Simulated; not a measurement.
# CrF6Mg, r2SCAN: a self-consistent calculation at fixed positions

Program: an electronic-structure code (development build), plane waves with its own PAW datasets. The cell is strained, with displaced atoms. It was generated, and needn't be a real material.

## Input

Lengths are in Å, energies in eV and positions fractional. Keys for the starting density, mixing and convergence are left out.

```yaml
crystal:
  lattice:
    - [5.098202, -0.018978, -0.007123]
    - [-2.565537, 4.397975, 0.035449]
    - [0.004827, -2.893968, 4.382231]
  atoms:
    - { symbol: Cr, position: [0.996963, 0.985707, 0.987857] }
    - { symbol: F, position: [0.244385, 0.875915, 0.757897] }
    - { symbol: F, position: [0.872565, 0.103642, 0.746169] }
    - { symbol: F, position: [0.656983, 0.536736, 0.770876] }
    - { symbol: F, position: [0.749804, 0.089444, 0.226435] }
    - { symbol: F, position: [0.150408, 0.917169, 0.248905] }
    - { symbol: F, position: [0.366795, 0.503595, 0.235726] }
    - { symbol: Mg, position: [0.512939, 0.010168, 0.512665] }
kpoints:
  mp_grid: { grid: [4, 5, 4], shift: [0.0, 0.0, 0.0] }
magnetization:
  spin_polarized: false
scf:
  occupations: { method: fermi_dirac }
  lower_state_search: "off"
hamiltonian:
  pseudopotentials: { kind: paw }
  xc: r2scan
basis:
  ecutwfc: 500
```

## Result

- Free energy: -10173.8096 eV per cell, -1271.7262 eV per atom (its zero depends on the PAW datasets)
- Energy extrapolated to zero smearing: -10173.6280 eV per cell
- Valence electrons: 66
- k-points at the start of the run: 42
- Spin: not polarised

Electrons near each atom are the smooth valence density's integral over a sphere (radii in Å: Cr 1.40, F 0.96, Mg 1.40). The spheres may overlap, only waves up to 11 Å⁻¹ are summed, and the values aren't ionic charges.

| Atom | Electrons |
|---|---|
| Cr 1 | 14.85 |
| F 2 | 6.76 |
| F 3 | 6.76 |
| F 4 | 6.78 |
| F 5 | 6.75 |
| F 6 | 6.75 |
| F 7 | 6.73 |
| Mg 8 | 9.86 |

Long-wave Fourier components of the smooth valence density, as its integral over the cell times exp(-iG·r), in electrons:

| h k l | d, Å | Re | Im |
|---|---|---|---|
| 0 0 1 | 4.403 | 5.42 | 1.42 |
| 1 -1 0 | 4.206 | 5.23 | 0.59 |
| 1 0 0 | 4.176 | 3.40 | 0.81 |
| 0 1 -1 | 4.146 | 4.40 | 1.04 |
| 0 1 0 | 3.679 | 25.1 | 2.32 |
| 1 -1 1 | 3.659 | 23.9 | -0.89 |
| 1 0 -1 | 3.650 | 23.3 | -1.53 |
| 1 -1 -1 | 2.658 | 9.94 | -0.30 |
| 1 0 1 | 2.646 | 8.54 | 1.72 |
| 0 1 -2 | 2.620 | 10.1 | 0.01 |
| 2 -1 0 | 2.549 | 1.36 | -0.01 |
| 1 -2 1 | 2.546 | 0.25 | -2.94 |
| 1 1 -1 | 2.529 | 2.74 | 0.30 |
| 0 1 1 | 2.278 | -0.69 | 1.43 |

This state isn't known to be the ground state.
